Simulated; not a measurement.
# Bi2O4Br2Sr2, Hartree-Fock: a self-consistent calculation at fixed positions

Program: an electronic-structure code (development build), plane waves with its own PAW datasets. The cell is strained, with displaced atoms. It was generated, and needn't be a real material.

## Input

Lengths are in Å, energies in eV and positions fractional. Keys for the starting density, mixing and convergence are left out.

```yaml
crystal:
  lattice:
    - [5.828826, -0.020182, 0.039133]
    - [2.936851, -6.54793, -0.024677]
    - [-0.038308, -0.038956, -5.68331]
  atoms:
    - { symbol: Bi, position: [0.08591, 0.86038, 0.777247] }
    - { symbol: Bi, position: [0.923391, 0.189138, 0.321445] }
    - { symbol: O, position: [0.265115, 0.985124, 0.965841] }
    - { symbol: O, position: [0.721007, 0.992978, 0.47372] }
    - { symbol: O, position: [0.754545, 0.964594, 0.98955] }
    - { symbol: O, position: [0.205832, 0.976122, 0.561272] }
    - { symbol: Br, position: [0.716295, 0.53135, 0.777634] }
    - { symbol: Br, position: [0.203926, 0.563715, 0.242421] }
    - { symbol: Sr, position: [0.362978, 0.206237, 0.718513] }
    - { symbol: Sr, position: [0.608515, 0.78231, 0.18854] }
kpoints:
  mp_grid: { grid: [2, 2, 2], shift: [0, 0, 0] }
magnetization:
  spin_polarized: false
scf:
  occupations: { method: methfessel_paxton, width: 0.0184 }
hamiltonian:
  pseudopotentials: { kind: paw }
  xc: hf
basis:
  ecutwfc: 420
```

## Result

The hybrid ran on the mesh above. Its free energy and density were then corrected to a 4×3×3 mesh, by adding the change that a PBE run showed between the two meshes.

- Free energy: -39253.9718 eV per cell, -3925.3972 eV per atom (its zero depends on the PAW datasets)
- Valence electrons: 88
- k-points at the start of the run: 8
- Spin: not polarised

Electrons near each atom are the smooth valence density's integral over a sphere (radii in Å: Bi 1.40, O 0.95, Br 1.40, Sr 1.40). The spheres may overlap, only waves up to 11 Å⁻¹ are summed, and the values aren't ionic charges.

| Atom | Electrons |
|---|---|
| Bi 1 | 13.48 |
| Bi 2 | 12.36 |
| O 3 | 5.91 |
| O 4 | 5.68 |
| O 5 | 5.79 |
| O 6 | 6.03 |
| Br 7 | 6.18 |
| Br 8 | 6.18 |
| Sr 9 | 8.03 |
| Sr 10 | 8.19 |

Long-wave Fourier components of the smooth valence density, as the integral over the cell of the density times exp(-iG·r), in electrons:

| h k l | d, Å | Re | Im |
|---|---|---|---|
| 0 1 0 | 6.537 | 28.4 | 4.94 |
| 0 0 1 | 5.683 | 0.05 | 4.26 |
| 1 1 0 | 5.337 | 7.91 | -4.57 |
| 1 0 0 | 5.309 | 10.2 | -1.23 |
| 0 1 1 | 4.318 | -5.25 | 16.0 |
| 0 1 -1 | 4.260 | 3.19 | 4.02 |
| 1 0 -1 | 3.915 | -16.4 | 0.16 |
| 1 1 -1 | 3.904 | -1.04 | -1.87 |
| 1 1 1 | 3.877 | -7.24 | 2.13 |
| 1 0 1 | 3.845 | 8.24 | -0.61 |
| 1 2 0 | 3.502 | 1.96 | 1.31 |
| 1 -1 0 | 3.479 | 5.02 | -0.30 |
| 0 2 0 | 3.269 | 7.40 | 2.96 |
| 1 -1 -1 | 2.992 | -29.0 | -8.39 |

This state isn't known to be the ground state.
